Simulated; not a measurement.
# Sb8Th6, a composed functional: a self-consistent calculation at fixed positions

Program: an electronic-structure code (development build), plane waves with its own PAW datasets. The cell matches entry 1539045 of the Crystallography Open Database, at 1.034 times its volume per atom.

## Input

Lengths are in Å, energies in eV and positions fractional. Keys for the starting density, mixing and convergence are left out.

```yaml
crystal:
  lattice:
    - [-4.74470734, 4.74470734, 4.74470734]
    - [4.74470734, -4.74470734, 4.74470734]
    - [4.74470734, 4.74470734, -4.74470734]
  atoms:
    - { symbol: Sb, position: [0.166, 0.166, 0.166] }
    - { symbol: Sb, position: [0.834, 0.5, 0.0] }
    - { symbol: Sb, position: [0.5, 0.0, 0.334] }
    - { symbol: Sb, position: [0.0, 0.834, 0.5] }
    - { symbol: Sb, position: [0.334, 0.5, 0.0] }
    - { symbol: Sb, position: [0.666, 0.666, 0.666] }
    - { symbol: Sb, position: [0.0, 0.334, 0.5] }
    - { symbol: Sb, position: [0.5, 0.0, 0.834] }
    - { symbol: Th, position: [0.25, 0.625, 0.375] }
    - { symbol: Th, position: [0.375, 0.25, 0.625] }
    - { symbol: Th, position: [0.75, 0.875, 0.125] }
    - { symbol: Th, position: [0.125, 0.75, 0.875] }
    - { symbol: Th, position: [0.625, 0.375, 0.25] }
    - { symbol: Th, position: [0.875, 0.125, 0.75] }
kpoints:
  mp_grid: { grid: [3, 3, 3], shift: [0.0, 0.0, 0.0] }
magnetization:
  spin_polarized: false
scf:
  occupations: { method: fermi_dirac, width: 0.1443 }
  lower_state_search: "off"
hamiltonian:
  pseudopotentials: { kind: paw }
  xc: { exchange: rpbe, correlation: pbe }
basis:
  ecutwfc: 420
```

## Result

- Free energy: -131469.2377 eV per cell, -9390.6598 eV per atom (its zero depends on the PAW datasets)
- Energy extrapolated to zero smearing: -131469.0914 eV per cell
- Valence electrons: 192
- k-points at the start of the run: 4
- Spin: not polarised

Electrons near each atom are the smooth valence density's integral over a sphere (radii in Å: Sb 1.40, Th 1.40). The spheres may overlap, only waves up to 11 Å⁻¹ are summed, and the values aren't ionic charges.

| Atom | Electrons |
|---|---|
| Sb 1 | 13.24 |
| Sb 2 | 13.24 |
| Sb 3 | 13.24 |
| Sb 4 | 13.24 |
| Sb 5 | 13.24 |
| Sb 6 | 13.24 |
| Sb 7 | 13.24 |
| Sb 8 | 13.24 |
| Th 9 | 8.49 |
| Th 10 | 8.49 |
| Th 11 | 8.49 |
| Th 12 | 8.49 |
| Th 13 | 8.49 |
| Th 14 | 8.49 |

Long-wave Fourier components of the smooth valence density, as its integral over the cell times exp(-iG·r), in electrons:

| h k l | d, Å | Re | Im |
|---|---|---|---|
| 0 2 -1 | 3.874 | 20.4 | -2.39 |
| 1 1 0 | 3.874 | -20.4 | -2.39 |
| 1 1 -2 | 3.874 | 20.4 | 2.39 |
| 2 0 -1 | 3.874 | -20.4 | 2.39 |
| 0 1 1 | 3.874 | -20.4 | -2.39 |
| 0 1 -2 | 3.874 | -20.4 | -2.39 |
| 1 0 1 | 3.874 | -20.4 | -2.39 |
| 1 0 -2 | 3.874 | 20.4 | 2.39 |
| 1 -2 0 | 3.874 | -20.4 | -2.39 |
| 1 -2 1 | 3.874 | 20.4 | 2.39 |
| 2 -1 0 | 3.874 | 20.4 | -2.39 |
| 2 -1 -1 | 3.874 | 20.4 | -2.39 |
| 0 0 2 | 3.355 | 10.5 | 0.00 |
| 0 2 0 | 3.355 | 10.5 | 0.00 |

This state isn't known to be the ground state.
